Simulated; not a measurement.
# I2Tm2O8NbTa3, PBE: a self-consistent calculation at fixed positions

Program: an electronic-structure code (development build), plane waves with its own PAW datasets. The cell is a crystal's, with a point defect. It was generated, and needn't be a real material.

## Input

Lengths are in Å, energies in eV and positions fractional. Keys for the starting density, mixing and convergence are left out.

```yaml
crystal:
  lattice:
    - [7.173636, 0.020721, 0.018332]
    - [0.010361, 3.566286, -0.149735]
    - [0.022551, -0.368399, 8.355789]
  atoms:
    - { symbol: I, position: [0.991513, 0.987022, 0.494561] }
    - { symbol: I, position: [0.504586, 0.994294, 0.498356] }
    - { symbol: Tm, position: [0.997636, 0.010706, 0.99878], spin: 2.0 }
    - { symbol: Tm, position: [0.505012, 0.015427, 0.002847], spin: 2.0 }
    - { symbol: O, position: [0.245138, 0.001338, 0.868253] }
    - { symbol: O, position: [0.752178, 0.988783, 0.874926] }
    - { symbol: O, position: [0.986939, 0.483095, 0.86002] }
    - { symbol: O, position: [0.492509, 0.498733, 0.866203] }
    - { symbol: O, position: [0.246483, 0.9767, 0.133362] }
    - { symbol: O, position: [0.746343, 0.993596, 0.140811] }
    - { symbol: O, position: [0.998459, 0.502909, 0.131955] }
    - { symbol: O, position: [0.488098, 0.490169, 0.142924] }
    - { symbol: Nb, position: [0.243447, 0.512152, 0.751902], spin: 1.0 }
    - { symbol: Ta, position: [0.749077, 0.502143, 0.74406] }
    - { symbol: Ta, position: [0.255005, 0.507617, 0.26079] }
    - { symbol: Ta, position: [0.753025, 0.509946, 0.254877] }
kpoints:
  mp_grid: { grid: [3, 5, 2], shift: [0.5, 0.0, 0.5] }
magnetization:
  spin_polarized: true
scf:
  occupations: { method: gaussian, width: 0.2362 }
hamiltonian:
  pseudopotentials: { kind: paw }
  xc: pbe
basis:
  ecutwfc: 420
```

## Result

- Free energy: -79742.2600 eV per cell, -4983.8912 eV per atom (its zero depends on the PAW datasets)
- Energy extrapolated to zero smearing: -79742.0568 eV per cell
- Valence electrons: 180
- k-points at the start of the run: 15
- Spin: collinear
- Total spin moment of the cell: about 0.9 μB

Electrons near each atom are the smooth valence density's integral over a sphere (radii in Å: I 1.40, Tm 1.40, O 0.95, Nb 1.40, Ta 1.40). The spheres may overlap, only waves up to 11 Å⁻¹ are summed, and the values aren't ionic charges. The spin moments are the program's own, from other spheres that don't overlap.

| Atom | Electrons | Spin moment, μB |
|---|---|---|
| I 1 | 15.14 | -0.01 |
| I 2 | 15.14 | -0.01 |
| Tm 3 | 21.98 | 1.56 |
| Tm 4 | 21.93 | 1.54 |
| O 5 | 5.89 | 0.01 |
| O 6 | 5.91 | 0.01 |
| O 7 | 5.91 | 0.01 |
| O 8 | 5.87 | 0.01 |
| O 9 | 5.86 | 0.01 |
| O 10 | 5.91 | 0.01 |
| O 11 | 5.88 | 0.01 |
| O 12 | 5.92 | 0.01 |
| Nb 13 | 11.74 | -0.38 |
| Ta 14 | 11.48 | -0.13 |
| Ta 15 | 11.46 | -0.11 |
| Ta 16 | 11.50 | -0.21 |

Long-wave Fourier components of the smooth valence density, as its integral over the cell times exp(-iG·r), in electrons:

| h k l | d, Å | Re | Im |
|---|---|---|---|
| 0 0 1 | 8.333 | 41.0 | -1.27 |
| 1 0 0 | 7.173 | 0.51 | 1.98 |
| 1 0 1 | 5.452 | 0.43 | 0.69 |
| 1 0 -1 | 5.421 | 0.27 | -1.70 |
| 0 0 2 | 4.166 | 22.2 | 2.19 |
| 1 0 2 | 3.612 | 0.82 | 3.36 |
| 1 0 -2 | 3.594 | -0.67 | 0.48 |
| 2 0 0 | 3.587 | 26.1 | 1.55 |
| 0 1 0 | 3.556 | 26.1 | 0.57 |
| 0 1 -1 | 3.377 | 12.1 | -2.58 |
| 2 0 1 | 3.301 | 13.1 | -0.82 |
| 2 0 -1 | 3.288 | 11.2 | 0.35 |
| 1 1 0 | 3.194 | 0.54 | 2.89 |
| 1 -1 0 | 3.178 | -0.45 | 1.05 |

This state isn't known to be the ground state. An open f shell has many self-consistent states, and a run often ends in a higher one.
